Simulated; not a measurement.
# NiAl11P12, PBE +U: a self-consistent calculation at fixed positions

Program: an electronic-structure code (development build), plane waves with its own PAW datasets. The cell is a crystal's, with a point defect. It was generated, and needn't be a real material.

## Input

Lengths are in Å, energies in eV and positions fractional. Keys for the starting density, mixing and convergence are left out.

```yaml
crystal:
  lattice:
    - [0.0, 5.52349495, 5.52349495]
    - [5.52349495, 0.0, 5.52349495]
    - [8.28524243, 8.28524243, 0.0]
  atoms:
    - { symbol: Ni, position: [0.0, 0.0, 0.0], spin: 2.0 }
    - { symbol: Al, position: [0.0, 0.0, 0.333333333] }
    - { symbol: Al, position: [0.0, 0.0, 0.666666667] }
    - { symbol: Al, position: [0.0, 0.5, 0.0] }
    - { symbol: Al, position: [0.0, 0.5, 0.333333333] }
    - { symbol: Al, position: [0.0, 0.5, 0.666666667] }
    - { symbol: Al, position: [0.5, 0.0, 0.0] }
    - { symbol: Al, position: [0.5, 0.0, 0.333333333] }
    - { symbol: Al, position: [0.5, 0.0, 0.666666667] }
    - { symbol: Al, position: [0.5, 0.5, 0.0] }
    - { symbol: Al, position: [0.5, 0.5, 0.333333333] }
    - { symbol: Al, position: [0.5, 0.5, 0.666666667] }
    - { symbol: P, position: [0.128267921, 0.128267921, 0.085511948] }
    - { symbol: P, position: [0.125, 0.125, 0.416666667] }
    - { symbol: P, position: [0.128267921, 0.128267921, 0.743464157] }
    - { symbol: P, position: [0.128267921, 0.615196236, 0.085511948] }
    - { symbol: P, position: [0.125, 0.625, 0.416666667] }
    - { symbol: P, position: [0.125, 0.625, 0.75] }
    - { symbol: P, position: [0.615196236, 0.128267921, 0.085511948] }
    - { symbol: P, position: [0.625, 0.125, 0.416666667] }
    - { symbol: P, position: [0.625, 0.125, 0.75] }
    - { symbol: P, position: [0.625, 0.625, 0.083333333] }
    - { symbol: P, position: [0.625, 0.625, 0.416666667] }
    - { symbol: P, position: [0.625, 0.625, 0.75] }
kpoints:
  mp_grid: { grid: [3, 3, 2], shift: [0.5, 0.5, 0.0] }
magnetization:
  spin_polarized: true
scf:
  occupations: { method: fermi_dirac, width: 0.035 }
hamiltonian:
  pseudopotentials: { kind: paw }
  xc: pbe
  hubbard:
    projectors: all-electron-ortho-atomic
    sites: [{ species: Ni, l: d, u_eff: 5.49 }]
basis:
  ecutwfc: 420
total_charge: -1
```

## Result

- Free energy: -20825.6782 eV per cell, -867.7366 eV per atom (its zero depends on the PAW datasets)
- Energy extrapolated to zero smearing: -20825.6782 eV per cell
- Valence electrons: 112
- k-points at the start of the run: 10 (the crystal's symmetry wasn't imposed)
- Spin: collinear
- Total spin moment of the cell: about 2.0 μB

Electrons near each atom are the smooth valence density's integral over a sphere (radii in Å: Ni 1.38, Al 1.40, P 1.39). The spheres may overlap, only waves up to 11 Å⁻¹ are summed, and the values aren't ionic charges. The spin moments are the program's own, from other spheres that don't overlap.

| Atom | Electrons | Spin moment, μB |
|---|---|---|
| Ni 1 | 17.26 | 1.53 |
| Al 2 | 2.29 | 0.00 |
| Al 3 | 2.29 | 0.00 |
| Al 4 | 2.30 | 0.00 |
| Al 5 | 2.29 | 0.00 |
| Al 6 | 2.29 | 0.00 |
| Al 7 | 2.30 | 0.00 |
| Al 8 | 2.29 | 0.00 |
| Al 9 | 2.29 | 0.00 |
| Al 10 | 2.29 | 0.00 |
| Al 11 | 2.27 | 0.00 |
| Al 12 | 2.27 | 0.00 |
| P 13 | 4.71 | 0.05 |
| P 14 | 4.75 | 0.00 |
| P 15 | 4.73 | 0.01 |
| P 16 | 4.71 | 0.04 |
| P 17 | 4.74 | 0.00 |
| P 18 | 4.74 | 0.00 |
| P 19 | 4.71 | 0.04 |
| P 20 | 4.74 | 0.00 |
| P 21 | 4.74 | 0.00 |
| P 22 | 4.73 | 0.00 |
| P 23 | 4.74 | 0.00 |
| P 24 | 4.74 | 0.00 |

Eigenvalues of the Hubbard occupation matrices (spin up; spin down):

- Ni 1 3d: 0.99 0.99 0.99 0.99 0.99; 0.21 0.25 0.98 0.99 0.99

Long-wave Fourier components of the smooth valence density, as its integral over the cell times exp(-iG·r), in electrons:

| h k l | d, Å | Re | Im |
|---|---|---|---|
| 0 0 1 | 9.567 | 14.7 | -0.21 |
| 1 1 1 | 6.765 | 14.4 | 0.28 |
| 0 1 1 | 6.378 | 14.1 | -0.08 |
| 1 0 1 | 6.378 | 14.1 | -0.08 |
| 0 1 0 | 6.378 | 14.4 | -0.46 |
| 1 0 0 | 6.378 | 14.4 | -0.46 |
| 1 1 2 | 5.524 | 14.2 | 0.37 |
| 1 1 0 | 5.524 | 13.9 | 0.01 |
| 0 0 2 | 4.784 | 14.1 | -0.62 |
| 0 1 2 | 4.641 | 13.6 | -0.07 |
| 1 0 2 | 4.641 | 13.6 | -0.07 |
| 0 1 -1 | 4.641 | 14.1 | -0.12 |
| 1 0 -1 | 4.641 | 14.1 | -0.12 |
| 1 1 3 | 3.906 | 13.9 | -0.05 |

This state isn't known to be the ground state.
